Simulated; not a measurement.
# HoSn3, a composed functional: a self-consistent calculation at fixed positions

Program: an electronic-structure code (development build), plane waves with its own PAW datasets. The cell matches entry 4343632 of the Crystallography Open Database, at 1.040 times its volume per atom.

## Input

Lengths are in Å, energies in eV and positions fractional. Keys for the starting density, mixing and convergence are left out.

```yaml
crystal:
  lattice:
    - [4.713971, 0.0, 0.0]
    - [0.0, 4.713971, 0.0]
    - [0.0, 0.0, 4.713971]
  atoms:
    - { symbol: Ho, position: [0.0, 0.0, 0.0] }
    - { symbol: Sn, position: [0.0, 0.5, 0.5] }
    - { symbol: Sn, position: [0.5, 0.0, 0.5] }
    - { symbol: Sn, position: [0.5, 0.5, 0.0] }
kpoints:
  mp_grid: { grid: [4, 4, 4], shift: [0.0, 0.0, 0.0] }
magnetization:
  spin_polarized: false
scf:
  occupations: { method: fermi_dirac, width: 0.1377 }
  lower_state_search: "off"
hamiltonian:
  pseudopotentials: { kind: paw }
  xc: { exchange: { pbe: 0.3, rpw86: 0.7 }, correlation: lyp }
basis:
  ecutwfc: 420
```

## Result

- Free energy: -29520.7122 eV per cell, -7380.1780 eV per atom (its zero depends on the PAW datasets)
- Energy extrapolated to zero smearing: -29520.2239 eV per cell
- Valence electrons: 63
- k-points at the start of the run: 10
- Spin: not polarised

Electrons near each atom are the smooth valence density's integral over a sphere (radii in Å: Ho 1.40, Sn 1.40). The spheres may overlap, only waves up to 11 Å⁻¹ are summed, and the values aren't ionic charges.

| Atom | Electrons |
|---|---|
| Ho 1 | 19.00 |
| Sn 2 | 12.28 |
| Sn 3 | 12.28 |
| Sn 4 | 12.28 |

Long-wave Fourier components of the smooth valence density, as its integral over the cell times exp(-iG·r), in electrons:

| h k l | d, Å | Re | Im |
|---|---|---|---|
| 0 0 1 | 4.714 | 6.18 | 0.00 |
| 0 1 0 | 4.714 | 6.18 | 0.00 |
| 1 0 0 | 4.714 | 6.18 | 0.00 |
| 0 1 1 | 3.333 | 5.57 | 0.00 |
| 0 1 -1 | 3.333 | 5.57 | 0.00 |
| 1 0 1 | 3.333 | 5.57 | 0.00 |
| 1 0 -1 | 3.333 | 5.57 | 0.00 |
| 1 1 0 | 3.333 | 5.57 | 0.00 |
| 1 -1 0 | 3.333 | 5.57 | 0.00 |
| 1 1 1 | 2.722 | 35.0 | 0.00 |
| 1 1 -1 | 2.722 | 35.0 | 0.00 |
| 1 -1 1 | 2.722 | 35.0 | 0.00 |
| 1 -1 -1 | 2.722 | 35.0 | 0.00 |
| 0 0 2 | 2.357 | 30.3 | 0.00 |

This state isn't known to be the ground state.
